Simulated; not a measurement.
# Ni4C4O12, PBE +U: a self-consistent calculation at fixed positions

Program: an electronic-structure code (development build), plane waves with its own PAW datasets. The cell is a known structure type with other elements put in, at an estimated volume. It was generated, and needn't be a real material.

## Input

Lengths are in Å, energies in eV and positions fractional. Keys for the starting density, mixing and convergence are left out.

```yaml
crystal:
  lattice:
    - [4.5952826, 0.0, 0.0]
    - [-2.2976413, 3.97963151, 0.0]
    - [0.0, -5.30616936, 9.89681464]
  atoms:
    - { symbol: Ni, position: [0.0, 0.0, 0.0] }
    - { symbol: Ni, position: [0.0, 0.0, 0.5] }
    - { symbol: Ni, position: [0.5, 0.0, 0.25] }
    - { symbol: Ni, position: [0.5, 0.0, 0.75] }
    - { symbol: C, position: [0.25, 0.5, 0.375] }
    - { symbol: C, position: [0.25, 0.5, 0.875] }
    - { symbol: C, position: [0.75, 0.5, 0.125] }
    - { symbol: C, position: [0.75, 0.5, 0.625] }
    - { symbol: O, position: [0.528, 0.5, 0.375] }
    - { symbol: O, position: [0.528, 0.5, 0.875] }
    - { symbol: O, position: [0.25, 0.778, 0.375] }
    - { symbol: O, position: [0.25, 0.778, 0.875] }
    - { symbol: O, position: [0.972, 0.222, 0.375] }
    - { symbol: O, position: [0.972, 0.222, 0.875] }
    - { symbol: O, position: [0.472, 0.5, 0.125] }
    - { symbol: O, position: [0.472, 0.5, 0.625] }
    - { symbol: O, position: [0.75, 0.222, 0.125] }
    - { symbol: O, position: [0.75, 0.222, 0.625] }
    - { symbol: O, position: [0.028, 0.778, 0.125] }
    - { symbol: O, position: [0.028, 0.778, 0.625] }
kpoints:
  mp_grid: { grid: [5, 5, 2], shift: [0.0, 0.0, 0.5] }
magnetization:
  spin_polarized: true
scf:
  occupations: { method: fermi_dirac }
hamiltonian:
  pseudopotentials: { kind: paw }
  xc: pbe
  hubbard:
    projectors: all-electron-ortho-atomic
    sites: [{ species: Ni, l: d, u_eff: 3.7 }]
basis:
  ecutwfc: 420
```

## Result

- Free energy: -31161.7359 eV per cell, -1558.0868 eV per atom (its zero depends on the PAW datasets)
- Energy extrapolated to zero smearing: -31161.7359 eV per cell
- Valence electrons: 160
- k-points at the start of the run: 25 (the crystal's symmetry wasn't imposed)
- Spin: collinear
- Total spin moment of the cell: about 0.0 μB

Electrons near each atom are the smooth valence density's integral over a sphere (radii in Å: Ni 1.38, C 1.06, O 0.95). The spheres may overlap, only waves up to 11 Å⁻¹ are summed, and the values aren't ionic charges. The spin moments are the program's own, from other spheres that don't overlap.

| Atom | Electrons | Spin moment, μB |
|---|---|---|
| Ni 1 | 17.43 | -1.67 |
| Ni 2 | 17.43 | -1.67 |
| Ni 3 | 17.43 | 1.67 |
| Ni 4 | 17.43 | 1.67 |
| C 5 | 6.06 | 0.00 |
| C 6 | 6.06 | 0.00 |
| C 7 | 6.06 | 0.00 |
| C 8 | 6.06 | 0.00 |
| O 9 | 6.01 | 0.00 |
| O 10 | 6.01 | 0.00 |
| O 11 | 6.01 | 0.00 |
| O 12 | 6.01 | 0.00 |
| O 13 | 6.01 | 0.00 |
| O 14 | 6.01 | 0.00 |
| O 15 | 6.01 | 0.00 |
| O 16 | 6.01 | 0.00 |
| O 17 | 6.01 | 0.00 |
| O 18 | 6.01 | 0.00 |
| O 19 | 6.01 | 0.00 |
| O 20 | 6.01 | 0.00 |

Long-wave Fourier components of the smooth valence density, as its integral over the cell times exp(-iG·r), in electrons:

| h k l | d, Å | Re | Im |
|---|---|---|---|
| 0 1 0 | 3.507 | 35.4 | 0.00 |
| 1 0 -2 | 3.507 | 35.4 | 0.00 |
| 1 -1 2 | 3.507 | 35.4 | 0.00 |
| 1 0 2 | 2.714 | 68.9 | 0.00 |
| 1 -1 -2 | 2.714 | 68.9 | 0.00 |
| 0 1 -4 | 2.714 | 68.9 | 0.00 |
| 0 0 4 | 2.474 | -4.10 | 0.00 |
| 1 1 -2 | 2.298 | 33.4 | 0.00 |
| 1 -2 2 | 2.298 | 33.4 | 0.00 |
| 2 -1 0 | 2.298 | 33.4 | 0.00 |
| 1 1 0 | 2.084 | 29.6 | 0.00 |
| 1 -2 0 | 2.084 | -29.6 | 0.00 |
| 2 -1 2 | 2.084 | -29.6 | 0.00 |
| 2 -1 -2 | 2.084 | 29.6 | 0.00 |

This state isn't known to be the ground state.
